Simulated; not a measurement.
# BeSe, r2SCAN: a self-consistent calculation at fixed positions

Program: an electronic-structure code (development build), plane waves with its own PAW datasets. The cell is a known structure type with other elements put in, at an estimated volume. It was generated, and needn't be a real material.

## Input

Lengths are in Å, energies in eV and positions fractional. Keys for the starting density, mixing and convergence are left out.

```yaml
crystal:
  lattice:
    - [3.142035, 0.0, 0.0]
    - [0.0, 3.142035, 0.0]
    - [0.0, 0.0, 3.142035]
  atoms:
    - { symbol: Be, position: [0.0, 0.0, 0.0] }
    - { symbol: Se, position: [0.5, 0.5, 0.5] }
kpoints:
  mp_grid: { grid: [6, 6, 6], shift: [0.0, 0.0, 0.0] }
magnetization:
  spin_polarized: false
scf:
  occupations: { method: fermi_dirac, width: 0.1013 }
  lower_state_search: "off"
hamiltonian:
  pseudopotentials: { kind: paw }
  xc: r2scan
basis:
  ecutwfc: 500
```

## Result

- Free energy: -5570.2623 eV per cell, -2785.1311 eV per atom (its zero depends on the PAW datasets)
- Energy extrapolated to zero smearing: -5570.2484 eV per cell
- Valence electrons: 18
- k-points at the start of the run: 20
- Spin: not polarised

Electrons near each atom are the smooth valence density's integral over a sphere (radii in Å: Be 1.31, Se 1.40). The spheres may overlap, only waves up to 11 Å⁻¹ are summed, and the values aren't ionic charges.

| Atom | Electrons |
|---|---|
| Be 1 | 1.34 |
| Se 2 | 15.09 |

Long-wave Fourier components of the smooth valence density, as the integral over the cell of the density times exp(-iG·r), in electrons:

| h k l | d, Å | Re | Im |
|---|---|---|---|
| 0 0 1 | 3.142 | -10.7 | 0.00 |
| 0 1 0 | 3.142 | -10.7 | 0.00 |
| 1 0 0 | 3.142 | -10.7 | 0.00 |
| 0 1 1 | 2.222 | 8.63 | 0.00 |
| 0 1 -1 | 2.222 | 8.63 | 0.00 |
| 1 0 1 | 2.222 | 8.63 | 0.00 |
| 1 0 -1 | 2.222 | 8.63 | 0.00 |
| 1 1 0 | 2.222 | 8.63 | 0.00 |
| 1 -1 0 | 2.222 | 8.63 | 0.00 |
| 1 1 1 | 1.814 | -7.08 | 0.00 |
| 1 1 -1 | 1.814 | -7.08 | 0.00 |
| 1 -1 1 | 1.814 | -7.08 | 0.00 |
| 1 -1 -1 | 1.814 | -7.08 | 0.00 |
| 0 0 2 | 1.571 | 5.83 | 0.00 |

This state isn't known to be the ground state.
